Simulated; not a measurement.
# Se8Pd4Sm4, r2SCAN: a self-consistent calculation at fixed positions

Program: an electronic-structure code (development build), plane waves with its own PAW datasets. The cell is a known structure type with other elements put in, at an estimated volume. It was generated, and needn't be a real material.

## Input

Lengths are in Å, energies in eV and positions fractional. Keys for the starting density, mixing and convergence are left out.

```yaml
crystal:
  lattice:
    - [6.772609, 0.0, 0.0]
    - [0.0, 7.501131, 0.0]
    - [-0.890077, 0.0, 7.130713]
  atoms:
    - { symbol: Se, position: [0.0984, 0.38962, 0.2814] }
    - { symbol: Se, position: [0.9016, 0.88962, 0.2186] }
    - { symbol: Se, position: [0.9016, 0.61038, 0.7186] }
    - { symbol: Se, position: [0.0984, 0.11038, 0.7814] }
    - { symbol: Pd, position: [0.0755, 0.6604, 0.0504] }
    - { symbol: Pd, position: [0.9245, 0.1604, 0.4496] }
    - { symbol: Pd, position: [0.9245, 0.3396, 0.9496] }
    - { symbol: Pd, position: [0.0755, 0.8396, 0.5504] }
    - { symbol: Sm, position: [0.30583, 0.04681, 0.19861] }
    - { symbol: Sm, position: [0.69417, 0.54681, 0.30139] }
    - { symbol: Sm, position: [0.69417, 0.95319, 0.80139] }
    - { symbol: Sm, position: [0.30583, 0.45319, 0.69861] }
    - { symbol: Se, position: [0.5768, 0.27476, 0.9992] }
    - { symbol: Se, position: [0.4232, 0.77476, 0.5008] }
    - { symbol: Se, position: [0.4232, 0.72524, 0.0008] }
    - { symbol: Se, position: [0.5768, 0.22524, 0.4992] }
kpoints:
  mp_grid: { grid: [3, 3, 3], shift: [0.0, 0.5, 0.5] }
magnetization:
  spin_polarized: false
scf:
  occupations: { method: fermi_dirac }
  lower_state_search: standard
hamiltonian:
  pseudopotentials: { kind: paw }
  xc: r2scan
basis:
  ecutwfc: 500
```

## Result

- Free energy: -104801.4927 eV per cell, -6550.0933 eV per atom (its zero depends on the PAW datasets)
- Energy extrapolated to zero smearing: -104801.0633 eV per cell
- Valence electrons: 264
- k-points at the start of the run: 10
- Spin: not polarised

Electrons near each atom are the smooth valence density's integral over a sphere (radii in Å: Se 1.40, Pd 1.40, Sm 1.40). The spheres may overlap, only waves up to 11 Å⁻¹ are summed, and the values aren't ionic charges.

| Atom | Electrons |
|---|---|
| Se 1 | 15.16 |
| Se 2 | 15.16 |
| Se 3 | 15.16 |
| Se 4 | 15.16 |
| Pd 5 | 17.39 |
| Pd 6 | 17.39 |
| Pd 7 | 17.39 |
| Pd 8 | 17.39 |
| Sm 9 | 13.61 |
| Sm 10 | 13.61 |
| Sm 11 | 13.61 |
| Sm 12 | 13.61 |
| Se 13 | 15.19 |
| Se 14 | 15.19 |
| Se 15 | 15.19 |
| Se 16 | 15.19 |

Long-wave Fourier components of the smooth valence density, as its integral over the cell times exp(-iG·r), in electrons:

| h k l | d, Å | Re | Im |
|---|---|---|---|
| 1 0 0 | 6.721 | 35.1 | 0.00 |
| 0 1 1 | 5.168 | -16.3 | 0.00 |
| 0 1 -1 | 5.168 | -16.3 | 0.00 |
| 1 1 0 | 5.005 | 15.1 | 0.00 |
| 1 -1 0 | 5.005 | -15.1 | 0.00 |
| 1 1 -1 | 4.287 | -5.63 | 0.00 |
| 1 -1 -1 | 4.287 | -5.63 | 0.00 |
| 1 1 1 | 3.930 | -26.5 | 0.00 |
| 1 -1 1 | 3.930 | -26.5 | 0.00 |
| 0 2 0 | 3.751 | -27.0 | 0.00 |
| 0 0 2 | 3.565 | 14.2 | 0.00 |
| 2 0 0 | 3.360 | 42.4 | 0.00 |
| 1 0 -2 | 3.325 | -5.00 | 0.00 |
| 0 2 1 | 3.319 | 10.6 | 0.00 |

This state isn't known to be the ground state.
